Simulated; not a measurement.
# SmIr3B2, PBE: a self-consistent calculation at fixed positions

Program: an electronic-structure code (development build), plane waves with its own PAW datasets. The cell is a known structure type with other elements put in, then strained and with its atoms displaced. It was generated, and needn't be a real material.

## Input

Lengths are in Å, energies in eV and positions fractional. Keys for the starting density, mixing and convergence are left out.

```yaml
crystal:
  lattice:
    - [5.649374, -0.00203, 0.006841]
    - [-2.826445, 4.895102, -0.003129]
    - [0.003915, 0.000193, 3.227549]
  atoms:
    - { symbol: Sm, position: [0.003372, 0.011392, 0.025709] }
    - { symbol: Ir, position: [0.516703, 0.03847, 0.525103] }
    - { symbol: Ir, position: [0.53734, 0.515616, 0.524656] }
    - { symbol: Ir, position: [0.037844, 0.500917, 0.458993] }
    - { symbol: B, position: [0.284604, 0.649292, 0.925591] }
    - { symbol: B, position: [0.691533, 0.36969, 0.95411] }
kpoints:
  mp_grid: { grid: [4, 4, 6], shift: [0.5, 0.5, 0.0] }
magnetization:
  spin_polarized: false
scf:
  occupations: { method: fermi_dirac }
  lower_state_search: "off"
hamiltonian:
  pseudopotentials: { kind: paw }
  xc: pbe
basis:
  ecutwfc: 420
```

## Result

- Free energy: -44360.4067 eV per cell, -7393.4011 eV per atom (its zero depends on the PAW datasets)
- Energy extrapolated to zero smearing: -44360.0025 eV per cell
- Valence electrons: 73
- k-points at the start of the run: 48
- Spin: not polarised

Electrons near each atom are the smooth valence density's integral over a sphere (radii in Å: Sm 1.40, Ir 1.40, B 1.15). The spheres may overlap, only waves up to 11 Å⁻¹ are summed, and the values aren't ionic charges.

| Atom | Electrons |
|---|---|
| Sm 1 | 13.71 |
| Ir 2 | 16.02 |
| Ir 3 | 16.13 |
| Ir 4 | 16.35 |
| B 5 | 3.15 |
| B 6 | 3.09 |

Long-wave Fourier components of the smooth valence density, as its integral over the cell times exp(-iG·r), in electrons:

| h k l | d, Å | Re | Im |
|---|---|---|---|
| 1 -1 0 | 4.894 | -3.52 | -0.29 |
| 0 1 0 | 4.894 | -4.64 | -2.58 |
| 1 0 0 | 4.891 | -2.70 | 1.03 |
| 0 0 1 | 3.228 | -19.3 | 0.32 |
| 1 -2 0 | 2.826 | 1.36 | -3.71 |
| 2 -1 0 | 2.825 | 2.51 | 8.82 |
| 1 1 0 | 2.825 | 1.10 | 1.81 |
| 1 -1 1 | 2.697 | 15.7 | 1.02 |
| 1 0 1 | 2.697 | 15.0 | -7.53 |
| 0 1 1 | 2.695 | 15.0 | 1.12 |
| 0 1 -1 | 2.694 | 15.1 | 0.23 |
| 1 -1 -1 | 2.692 | 13.9 | 0.16 |
| 1 0 -1 | 2.691 | 16.7 | 5.39 |
| 2 -2 0 | 2.447 | 28.1 | -3.11 |

This state isn't known to be the ground state.
